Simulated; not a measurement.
# Cu2Te4Ga2, PBE: a self-consistent calculation at fixed positions

Program: an electronic-structure code (development build), plane waves with its own PAW datasets. The cell is strained, with displaced atoms. It was generated, and needn't be a real material.

## Input

Lengths are in Å, energies in eV and positions fractional. Keys for the starting density, mixing and convergence are left out.

```yaml
crystal:
  lattice:
    - [-0.111589, 6.177301, 0.167633]
    - [6.122898, -0.111589, 0.037289]
    - [2.968608, 2.866314, -5.590376]
  atoms:
    - { symbol: Cu, position: [0.05606, 0.011714, 0.999127] }
    - { symbol: Cu, position: [0.738738, 0.197355, 0.530253] }
    - { symbol: Te, position: [0.333459, 0.316322, 0.770674] }
    - { symbol: Te, position: [0.611579, 0.14364, 0.282913] }
    - { symbol: Te, position: [0.910763, 0.865227, 0.774657] }
    - { symbol: Te, position: [0.15771, 0.608594, 0.251452] }
    - { symbol: Ga, position: [0.488418, 0.461035, 0.018593] }
    - { symbol: Ga, position: [0.225515, 0.758912, 0.501623] }
kpoints:
  mp_grid: { grid: [3, 4, 3], shift: [0.0, 0.5, 0.5] }
magnetization:
  spin_polarized: false
scf:
  occupations: { method: fermi_dirac }
  lower_state_search: "off"
hamiltonian:
  pseudopotentials: { kind: paw }
  xc: pbe
basis:
  ecutwfc: 420
```

## Result

- Free energy: -48735.2166 eV per cell, -6091.9021 eV per atom (its zero depends on the PAW datasets)
- Energy extrapolated to zero smearing: -48735.2133 eV per cell
- Valence electrons: 128
- k-points at the start of the run: 18
- Spin: not polarised

Electrons near each atom are the smooth valence density's integral over a sphere (radii in Å: Cu 1.40, Te 1.40, Ga 1.40). The spheres may overlap, only waves up to 11 Å⁻¹ are summed, and the values aren't ionic charges.

| Atom | Electrons |
|---|---|
| Cu 1 | 19.09 |
| Cu 2 | 18.62 |
| Te 3 | 14.50 |
| Te 4 | 14.33 |
| Te 5 | 14.25 |
| Te 6 | 14.29 |
| Ga 7 | 12.13 |
| Ga 8 | 12.18 |

Long-wave Fourier components of the smooth valence density, as the integral over the cell of the density times exp(-iG·r), in electrons:

| h k l | d, Å | Re | Im |
|---|---|---|---|
| 0 0 1 | 5.686 | 1.18 | 2.21 |
| 1 0 0 | 5.554 | 7.21 | -7.72 |
| 0 1 0 | 5.421 | 13.9 | -13.4 |
| 0 1 1 | 5.357 | 2.36 | 10.8 |
| 1 0 1 | 5.296 | 5.90 | -6.33 |
| 1 -1 0 | 4.426 | 0.22 | -7.82 |
| 1 1 1 | 4.266 | 0.38 | -15.2 |
| 1 -1 -1 | 3.545 | 49.8 | -45.3 |
| 1 1 0 | 3.496 | 44.3 | 43.8 |
| 1 -1 1 | 3.442 | 57.7 | 28.4 |
| 1 1 2 | 3.335 | 41.6 | -42.4 |
| 1 0 -1 | 3.314 | 8.17 | -19.6 |
| 0 1 -1 | 3.243 | -2.67 | -3.61 |
| 0 1 2 | 3.202 | 8.45 | -0.89 |

This state isn't known to be the ground state.
